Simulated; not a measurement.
# Zn8Sn8, r2SCAN: a self-consistent calculation at fixed positions

Program: an electronic-structure code (development build), plane waves with its own PAW datasets. The cell is a known structure type with other elements put in, then strained and with its atoms displaced. It was generated, and needn't be a real material.

## Input

Lengths are in Å, energies in eV and positions fractional. Keys for the starting density, mixing and convergence are left out.

```yaml
crystal:
  lattice:
    - [5.911182, 0.002796, -0.002744]
    - [0.003566, 7.540266, 0.000288]
    - [-0.003615, 0.000298, 7.787506]
  atoms:
    - { symbol: Zn, position: [0.423884, 0.162663, 0.838699] }
    - { symbol: Zn, position: [0.03386, 0.867082, 0.397621] }
    - { symbol: Zn, position: [0.918705, 0.356347, 0.108804] }
    - { symbol: Zn, position: [0.54249, 0.653457, 0.631701] }
    - { symbol: Zn, position: [0.529627, 0.857683, 0.147557] }
    - { symbol: Zn, position: [0.942923, 0.107825, 0.631664] }
    - { symbol: Zn, position: [0.060722, 0.618482, 0.849769] }
    - { symbol: Zn, position: [0.480611, 0.381893, 0.37625] }
    - { symbol: Sn, position: [0.075156, 0.09122, 0.098451] }
    - { symbol: Sn, position: [0.307118, 0.948556, 0.615867] }
    - { symbol: Sn, position: [0.688386, 0.438328, 0.907876] }
    - { symbol: Sn, position: [0.909718, 0.569146, 0.397425] }
    - { symbol: Sn, position: [0.868111, 0.940992, 0.88528] }
    - { symbol: Sn, position: [0.649157, 0.065081, 0.345264] }
    - { symbol: Sn, position: [0.336714, 0.589388, 0.118173] }
    - { symbol: Sn, position: [0.128422, 0.454002, 0.581759] }
kpoints:
  mp_grid: { grid: [3, 3, 3], shift: [0.5, 0.5, 0.0] }
magnetization:
  spin_polarized: false
scf:
  occupations: { method: fermi_dirac }
  lower_state_search: "off"
hamiltonian:
  pseudopotentials: { kind: paw }
  xc: r2scan
basis:
  ecutwfc: 500
```

## Result

- Free energy: -74901.0678 eV per cell, -4681.3167 eV per atom (its zero depends on the PAW datasets)
- Energy extrapolated to zero smearing: -74900.9267 eV per cell
- Valence electrons: 208
- k-points at the start of the run: 14
- Spin: not polarised

Electrons near each atom are the smooth valence density's integral over a sphere (radii in Å: Zn 1.40, Sn 1.40). The spheres may overlap, only waves up to 11 Å⁻¹ are summed, and the values aren't ionic charges.

| Atom | Electrons |
|---|---|
| Zn 1 | 11.20 |
| Zn 2 | 11.55 |
| Zn 3 | 11.89 |
| Zn 4 | 11.12 |
| Zn 5 | 11.50 |
| Zn 6 | 11.48 |
| Zn 7 | 11.39 |
| Zn 8 | 11.22 |
| Sn 9 | 12.65 |
| Sn 10 | 12.48 |
| Sn 11 | 12.55 |
| Sn 12 | 12.88 |
| Sn 13 | 12.57 |
| Sn 14 | 12.42 |
| Sn 15 | 12.41 |
| Sn 16 | 12.83 |

Long-wave Fourier components of the smooth valence density, as its integral over the cell times exp(-iG·r), in electrons:

| h k l | d, Å | Re | Im |
|---|---|---|---|
| 0 0 1 | 7.787 | -2.19 | 0.40 |
| 0 1 0 | 7.540 | -0.73 | 1.27 |
| 1 0 0 | 5.911 | 13.8 | 1.78 |
| 0 1 1 | 5.417 | -0.86 | -5.19 |
| 0 1 -1 | 5.417 | -0.52 | -8.56 |
| 1 0 -1 | 4.710 | -6.87 | 2.03 |
| 1 0 1 | 4.706 | 5.86 | 12.1 |
| 1 1 0 | 4.654 | 9.17 | 0.19 |
| 1 -1 0 | 4.650 | -4.77 | 3.10 |
| 1 1 -1 | 3.996 | 2.64 | -6.02 |
| 1 1 1 | 3.994 | 7.29 | -11.9 |
| 1 -1 -1 | 3.994 | -10.6 | 0.61 |
| 1 -1 1 | 3.991 | 9.88 | 13.1 |
| 0 0 2 | 3.894 | 7.97 | -1.11 |

This state isn't known to be the ground state.
